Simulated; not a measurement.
# YSi2Se2, a composed functional: a self-consistent calculation at fixed positions

Program: an electronic-structure code (development build), plane waves with its own PAW datasets. The cell is a known structure type with other elements put in, then strained and with its atoms displaced. It was generated, and needn't be a real material.

## Input

Lengths are in Å, energies in eV and positions fractional. Keys for the starting density, mixing and convergence are left out.

```yaml
crystal:
  lattice:
    - [0.074389, 4.373467, 0.069281]
    - [4.328105, 0.074389, 0.058715]
    - [2.132002, 2.142223, -5.068809]
  atoms:
    - { symbol: "Y", position: [0.991165, 0.998967, 0.008605] }
    - { symbol: Si, position: [0.371097, 0.354605, 0.253718] }
    - { symbol: Si, position: [0.603697, 0.637957, 0.742455] }
    - { symbol: Se, position: [0.765601, 0.270996, 0.484202] }
    - { symbol: Se, position: [0.255633, 0.750955, 0.511668] }
kpoints:
  mp_grid: { grid: [5, 5, 4], shift: [0.0, 0.5, 0.5] }
magnetization:
  spin_polarized: false
scf:
  occupations: { method: cold, width: 0.0517 }
  lower_state_search: "off"
hamiltonian:
  pseudopotentials: { kind: paw }
  xc: { exchange: { slater: 0.37, pbe: 0.63 }, correlation: pbe }
basis:
  ecutwfc: 420
```

## Result

- Free energy: -15881.7750 eV per cell, -3176.3550 eV per atom (its zero depends on the PAW datasets)
- Energy extrapolated to zero smearing: -15881.7749 eV per cell
- Valence electrons: 51
- k-points at the start of the run: 50
- Spin: not polarised

Electrons near each atom are the smooth valence density's integral over a sphere (radii in Å: Y 1.40, Si 1.40, Se 1.40). The spheres may overlap, only waves up to 11 Å⁻¹ are summed, and the values aren't ionic charges.

| Atom | Electrons |
|---|---|
| Y 1 | 8.75 |
| Si 2 | 3.39 |
| Si 3 | 3.42 |
| Se 4 | 15.25 |
| Se 5 | 15.28 |

Long-wave Fourier components of the smooth valence density, as its integral over the cell times exp(-iG·r), in electrons:

| h k l | d, Å | Re | Im |
|---|---|---|---|
| 0 0 1 | 5.130 | -19.5 | -0.80 |
| 1 0 0 | 4.066 | 4.73 | 0.10 |
| 0 1 0 | 4.023 | 2.81 | 0.10 |
| 1 0 1 | 3.976 | 5.70 | -0.30 |
| 0 1 1 | 3.949 | 3.28 | -0.39 |
| 1 1 1 | 3.127 | -14.4 | 3.05 |
| 1 -1 0 | 3.024 | -14.6 | 0.33 |
| 1 0 -1 | 2.735 | 3.20 | 0.76 |
| 1 1 0 | 2.720 | 24.6 | -2.47 |
| 0 1 -1 | 2.717 | 8.77 | 0.03 |
| 1 0 2 | 2.653 | 2.61 | -0.04 |
| 0 1 2 | 2.649 | 7.44 | -0.52 |
| 1 1 2 | 2.622 | 24.0 | -2.39 |
| 1 -1 -1 | 2.608 | 24.1 | 0.23 |

This state isn't known to be the ground state.
